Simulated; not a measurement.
# As2, a composed functional: a self-consistent calculation at fixed positions

Program: an electronic-structure code (development build), plane waves with its own PAW datasets. The cell is a known structure type with other elements put in, then strained and with its atoms displaced. It was generated, and needn't be a real material.

## Input

Lengths are in Å, energies in eV and positions fractional. Keys for the starting density, mixing and convergence are left out.

```yaml
crystal:
  lattice:
    - [6.46025, 0.016304, 0.004102]
    - [0.016304, 6.371674, 0.084317]
    - [0.002972, 0.061088, 4.574623]
  atoms:
    - { symbol: As, position: [0.72998, 0.222766, 0.992801] }
    - { symbol: As, position: [0.212052, 0.745126, 0.942264] }
kpoints:
  mp_grid: { grid: [2, 2, 3], shift: [0, 0, 0] }
magnetization:
  spin_polarized: false
scf:
  occupations: { method: fermi_dirac }
hamiltonian:
  pseudopotentials: { kind: paw }
  xc:
    exchange: pbe
    correlation: pbe
    exx: { coeff: 0.312, omega: 0.3 }
basis:
  ecutwfc: 420
```

## Result

The hybrid ran on the mesh above. Its free energy and density were then corrected to a 3×3×4 mesh, by adding the change that a PBE run showed between the two meshes.

- Free energy: -9706.4657 eV per cell, -4853.2329 eV per atom (its zero depends on the PAW datasets)
- Valence electrons: 30
- k-points at the start of the run: 8
- Spin: not polarised

Electrons near each atom are the smooth valence density's integral over a sphere (radii in Å: As 1.40). The spheres may overlap, only waves up to 11 Å⁻¹ are summed, and the values aren't ionic charges.

| Atom | Electrons |
|---|---|
| As 1 | 13.29 |
| As 2 | 13.29 |

Long-wave Fourier components of the smooth valence density, as its integral over the cell times exp(-iG·r), in electrons:

| h k l | d, Å | Re | Im |
|---|---|---|---|
| 1 0 0 | 6.460 | 1.53 | 0.28 |
| 0 1 0 | 6.370 | 1.92 | 0.19 |
| 0 0 1 | 4.573 | 23.4 | 4.84 |
| 1 1 0 | 4.547 | 23.3 | 6.79 |
| 1 -1 0 | 4.524 | -23.9 | -1.95 |
| 0 1 1 | 3.763 | -1.85 | -0.58 |
| 1 0 1 | 3.735 | 4.41 | 1.79 |
| 1 0 -1 | 3.731 | -2.24 | 0.05 |
| 0 1 -1 | 3.669 | 5.00 | -0.52 |
| 1 1 1 | 3.257 | 18.1 | 9.60 |
| 1 -1 -1 | 3.246 | -20.5 | 2.53 |
| 2 0 0 | 3.230 | -19.2 | -7.33 |
| 1 1 -1 | 3.193 | 20.1 | 1.59 |
| 1 -1 1 | 3.188 | -18.8 | -5.52 |

This state isn't known to be the ground state.
